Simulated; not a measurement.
# B2Ru3Eu, PBE +U: a self-consistent calculation at fixed positions

Program: an electronic-structure code (development build), plane waves with its own PAW datasets. The cell is a known structure type with other elements put in, then strained and with its atoms displaced. It was generated, and needn't be a real material.

## Input

Lengths are in Å, energies in eV and positions fractional. Keys for the starting density, mixing and convergence are left out.

```yaml
crystal:
  lattice:
    - [5.649935, -0.058782, 0.001591]
    - [-2.875874, 4.865841, -0.076075]
    - [0.000893, -0.048825, 3.203585]
  atoms:
    - { symbol: B, position: [0.310901, 0.68173, 0.970055], spin: 0.0 }
    - { symbol: B, position: [0.676372, 0.330299, 0.990271], spin: 0.0 }
    - { symbol: Ru, position: [0.49639, 0.009349, 0.515783], spin: 2.0 }
    - { symbol: Ru, position: [0.489101, 0.495605, 0.483439], spin: -2.0 }
    - { symbol: Ru, position: [0.016291, 0.502612, 0.522215], spin: 2.0 }
    - { symbol: Eu, position: [0.009211, 0.014078, 0.999309], spin: -7.0 }
kpoints:
  mp_grid: { grid: [4, 4, 6], shift: [0.0, 0.0, 0.0] }
magnetization:
  spin_polarized: true
scf:
  occupations: { method: fermi_dirac }
hamiltonian:
  pseudopotentials: { kind: paw }
  xc: pbe
  hubbard:
    projectors: all-electron-ortho-atomic
    sites: [{ species: Eu, l: f, u_eff: 5.19 }]
basis:
  ecutwfc: 420
```

## Result

- Free energy: -26714.7632 eV per cell, -4452.4605 eV per atom (its zero depends on the PAW datasets)
- Energy extrapolated to zero smearing: -26714.6734 eV per cell
- Valence electrons: 71
- k-points at the start of the run: 52
- Spin: collinear
- Total spin moment of the cell: about -6.2 μB

Electrons near each atom are the smooth valence density's integral over a sphere (radii in Å: B 1.15, Ru 1.40, Eu 1.40). The spheres may overlap, only waves up to 11 Å⁻¹ are summed, and the values aren't ionic charges. The spin moments are the program's own, from other spheres that don't overlap.

| Atom | Electrons | Spin moment, μB |
|---|---|---|
| B 1 | 3.00 | -0.01 |
| B 2 | 2.85 | -0.01 |
| Ru 3 | 15.32 | 0.18 |
| Ru 4 | 15.12 | 0.31 |
| Ru 5 | 15.40 | 0.15 |
| Eu 6 | 14.94 | -6.79 |

Eigenvalues of the Hubbard occupation matrices (spin up; spin down):

- Eu 6 4f: 0.00 0.00 0.00 0.00 0.00 0.00 0.00; 0.92 0.96 0.97 0.98 0.99 0.99 1.00

Long-wave Fourier components of the smooth valence density, as its integral over the cell times exp(-iG·r), in electrons:

| h k l | d, Å | Re | Im |
|---|---|---|---|
| 1 -1 0 | 4.923 | -2.42 | 0.79 |
| 0 1 0 | 4.834 | -1.76 | -2.01 |
| 1 0 0 | 4.834 | -1.58 | -3.37 |
| 0 0 1 | 3.202 | -17.1 | 1.86 |
| 1 -2 0 | 2.825 | 2.33 | -0.65 |
| 2 -1 0 | 2.825 | 2.46 | 1.72 |
| 1 1 0 | 2.774 | 2.26 | 0.98 |
| 0 1 -1 | 2.708 | 16.6 | -0.59 |
| 1 -1 1 | 2.704 | 15.9 | -3.42 |
| 1 0 -1 | 2.689 | 16.3 | -0.02 |
| 1 -1 -1 | 2.665 | 15.9 | 2.89 |
| 1 0 1 | 2.651 | 16.5 | 2.28 |
| 0 1 1 | 2.633 | 15.8 | 0.31 |
| 2 -2 0 | 2.461 | 30.6 | 0.97 |

This state isn't known to be the ground state.
